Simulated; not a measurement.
# Mg2S2, r2SCAN: a self-consistent calculation at fixed positions

Program: an electronic-structure code (development build), plane waves with its own PAW datasets. The cell is disordered. It was generated, and needn't be a real material.

## Input

Lengths are in Å, energies in eV and positions fractional. Keys for the starting density, mixing and convergence are left out.

```yaml
crystal:
  lattice:
    - [4.633593, 0.284818, -0.913368]
    - [0.443427, 3.737986, 0.187381]
    - [0.464173, -0.429848, 4.563801]
  atoms:
    - { symbol: Mg, position: [0.616239, 0.924202, 0.219104] }
    - { symbol: Mg, position: [0.86299, 0.447979, 0.719658] }
    - { symbol: S, position: [0.29521, 0.867371, 0.695306] }
    - { symbol: S, position: [0.184774, 0.505033, 0.247375] }
kpoints:
  mp_grid: { grid: [4, 5, 4], shift: [0.5, 0.5, 0.0] }
magnetization:
  spin_polarized: false
scf:
  occupations: { method: gaussian, width: 0.0139 }
  lower_state_search: "off"
hamiltonian:
  pseudopotentials: { kind: paw }
  xc: r2scan
basis:
  ecutwfc: 500
```

## Result

- Free energy: -5665.5763 eV per cell, -1416.3941 eV per atom (its zero depends on the PAW datasets)
- Energy extrapolated to zero smearing: -5665.5762 eV per cell
- Valence electrons: 32
- k-points at the start of the run: 40
- Spin: not polarised

Electrons near each atom are the smooth valence density's integral over a sphere (radii in Å: Mg 1.40, S 1.32). The spheres may overlap, only waves up to 11 Å⁻¹ are summed, and the values aren't ionic charges.

| Atom | Electrons |
|---|---|
| Mg 1 | 8.78 |
| Mg 2 | 8.77 |
| S 3 | 5.24 |
| S 4 | 5.24 |

Long-wave Fourier components of the smooth valence density, as its integral over the cell times exp(-iG·r), in electrons:

| h k l | d, Å | Re | Im |
|---|---|---|---|
| 1 0 0 | 4.645 | -0.25 | 3.57 |
| 0 0 1 | 4.585 | -1.31 | -0.24 |
| 0 1 0 | 3.716 | -1.60 | 3.77 |
| 1 0 -1 | 3.429 | -0.95 | -7.16 |
| 1 1 0 | 3.165 | -9.34 | -4.71 |
| 1 0 1 | 3.119 | -2.28 | 8.59 |
| 0 1 -1 | 2.909 | -1.85 | 8.98 |
| 0 1 1 | 2.865 | 5.46 | -7.99 |
| 1 1 -1 | 2.704 | -12.5 | -3.56 |
| 1 -1 0 | 2.696 | -10.9 | 3.83 |
| 1 1 1 | 2.515 | 9.61 | 7.38 |
| 1 -1 -1 | 2.369 | -9.81 | 5.71 |
| 2 0 0 | 2.323 | -2.20 | -0.28 |
| 0 0 2 | 2.292 | -14.0 | -5.59 |

This state isn't known to be the ground state.
